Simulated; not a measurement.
# Yb2Sm2Se6, a composed functional: a self-consistent calculation at fixed positions

Program: an electronic-structure code (development build), plane waves with its own PAW datasets. The cell is a known structure type with other elements put in, then strained and with its atoms displaced. It was generated, and needn't be a real material.

## Input

Lengths are in Å, energies in eV and positions fractional. Keys for the starting density, mixing and convergence are left out.

```yaml
crystal:
  lattice:
    - [4.114354, 0.019358, 0.00586]
    - [2.025747, -6.477896, 0.058474]
    - [-0.014396, 0.084049, -10.239424]
  atoms:
    - { symbol: Yb, position: [0.007016, 0.002214, 0.992084] }
    - { symbol: Yb, position: [0.044611, 0.00892, 0.501679] }
    - { symbol: Sm, position: [0.792, 0.497926, 0.747474] }
    - { symbol: Sm, position: [0.244857, 0.494086, 0.25677] }
    - { symbol: Se, position: [0.12331, 0.817623, 0.745247] }
    - { symbol: Se, position: [0.945196, 0.170223, 0.246951] }
    - { symbol: Se, position: [0.352628, 0.291534, 0.939933] }
    - { symbol: Se, position: [0.642706, 0.724475, 0.442699] }
    - { symbol: Se, position: [0.647104, 0.721111, 0.058028] }
    - { symbol: Se, position: [0.359682, 0.281763, 0.56041] }
kpoints:
  mp_grid: { grid: [5, 3, 2], shift: [0.5, 0.5, 0.0] }
magnetization:
  spin_polarized: false
scf:
  occupations: { method: fermi_dirac }
hamiltonian:
  pseudopotentials: { kind: paw }
  xc: { exchange: r2scan, correlation: pbesol }
basis:
  ecutwfc: 500
```

## Result

- Free energy: -77087.2459 eV per cell, -7708.7246 eV per atom (its zero depends on the PAW datasets)
- Energy extrapolated to zero smearing: -77086.8863 eV per cell
- Valence electrons: 176
- k-points at the start of the run: 16
- Spin: not polarised

Electrons near each atom are the smooth valence density's integral over a sphere (radii in Å: Yb 1.40, Sm 1.40, Se 1.40). The spheres may overlap, only waves up to 11 Å⁻¹ are summed, and the values aren't ionic charges.

| Atom | Electrons |
|---|---|
| Yb 1 | 21.94 |
| Yb 2 | 22.01 |
| Sm 3 | 13.51 |
| Sm 4 | 13.51 |
| Se 5 | 15.17 |
| Se 6 | 15.15 |
| Se 7 | 15.07 |
| Se 8 | 15.09 |
| Se 9 | 15.03 |
| Se 10 | 15.15 |

Long-wave Fourier components of the smooth valence density, as its integral over the cell times exp(-iG·r), in electrons:

| h k l | d, Å | Re | Im |
|---|---|---|---|
| 0 0 1 | 10.238 | -1.07 | 1.85 |
| 0 1 0 | 6.487 | 17.7 | -1.35 |
| 0 1 -1 | 5.522 | 5.24 | 0.82 |
| 0 1 1 | 5.438 | -5.94 | -0.06 |
| 0 0 2 | 5.119 | 29.4 | 0.76 |
| 0 1 -2 | 4.052 | 40.1 | -0.41 |
| 0 1 2 | 3.986 | 40.2 | -0.39 |
| 1 0 0 | 3.933 | 29.4 | -10.9 |
| 1 1 0 | 3.911 | 21.1 | -9.66 |
| 1 0 1 | 3.674 | 8.23 | 5.07 |
| 1 0 -1 | 3.668 | -5.75 | 4.38 |
| 1 1 -1 | 3.663 | 7.13 | 2.85 |
| 1 1 1 | 3.644 | -5.17 | 6.29 |
| 0 0 3 | 3.413 | 1.79 | 3.65 |

This state isn't known to be the ground state.
